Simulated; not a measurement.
# F6EuBiCs2, PBEsol: a self-consistent calculation at fixed positions

Program: an electronic-structure code (development build), plane waves with its own PAW datasets. The cell is a known structure type with other elements put in, at an estimated volume. It was generated, and needn't be a real material.

## Input

Lengths are in Å, energies in eV and positions fractional. Keys for the starting density, mixing and convergence are left out.

```yaml
crystal:
  lattice:
    - [0.0, 4.682631, 4.682631]
    - [4.682631, 0.0, 4.682631]
    - [4.682631, 4.682631, 0.0]
  atoms:
    - { symbol: F, position: [0.76, 0.24, 0.24] }
    - { symbol: F, position: [0.24, 0.76, 0.24] }
    - { symbol: F, position: [0.24, 0.76, 0.76] }
    - { symbol: F, position: [0.76, 0.24, 0.76] }
    - { symbol: F, position: [0.24, 0.24, 0.76] }
    - { symbol: F, position: [0.76, 0.76, 0.24] }
    - { symbol: Eu, position: [0.5, 0.5, 0.5] }
    - { symbol: Bi, position: [0.0, 0.0, 0.0] }
    - { symbol: Cs, position: [0.25, 0.25, 0.25] }
    - { symbol: Cs, position: [0.75, 0.75, 0.75] }
kpoints:
  mp_grid: { grid: [4, 4, 4], shift: [0.0, 0.0, 0.0] }
magnetization:
  spin_polarized: false
scf:
  occupations: { method: fermi_dirac }
  lower_state_search: "off"
hamiltonian:
  pseudopotentials: { kind: paw }
  xc: pbesol
basis:
  ecutwfc: 420
```

## Result

- Free energy: -36882.8700 eV per cell, -3688.2870 eV per atom (its zero depends on the PAW datasets)
- Energy extrapolated to zero smearing: -36882.3397 eV per cell
- Valence electrons: 92
- k-points at the start of the run: 8
- Spin: not polarised

Electrons near each atom are the smooth valence density's integral over a sphere (radii in Å: F 0.96, Eu 1.40, Bi 1.40, Cs 1.40). The spheres may overlap, only waves up to 11 Å⁻¹ are summed, and the values aren't ionic charges.

| Atom | Electrons |
|---|---|
| F 1 | 6.68 |
| F 2 | 6.68 |
| F 3 | 6.68 |
| F 4 | 6.68 |
| F 5 | 6.68 |
| F 6 | 6.68 |
| Eu 7 | 14.83 |
| Bi 8 | 12.80 |
| Cs 9 | 6.69 |
| Cs 10 | 6.69 |

Long-wave Fourier components of the smooth valence density, as its integral over the cell times exp(-iG·r), in electrons:

| h k l | d, Å | Re | Im |
|---|---|---|---|
| 0 0 1 | 5.407 | 0.53 | 0.00 |
| 0 1 0 | 5.407 | 0.53 | 0.00 |
| 1 0 0 | 5.407 | 0.53 | 0.00 |
| 1 1 1 | 5.407 | 0.53 | 0.00 |
| 0 1 1 | 4.683 | 25.9 | 0.00 |
| 1 0 1 | 4.683 | 25.9 | 0.00 |
| 1 1 0 | 4.683 | 25.9 | 0.00 |
| 0 1 -1 | 3.311 | 15.0 | 0.00 |
| 1 0 -1 | 3.311 | 15.0 | 0.00 |
| 1 1 2 | 3.311 | 15.0 | 0.00 |
| 1 2 1 | 3.311 | 15.0 | 0.00 |
| 1 -1 0 | 3.311 | 15.0 | 0.00 |
| 2 1 1 | 3.311 | 15.0 | 0.00 |
| 0 1 2 | 2.824 | -2.57 | 0.00 |

This state isn't known to be the ground state.
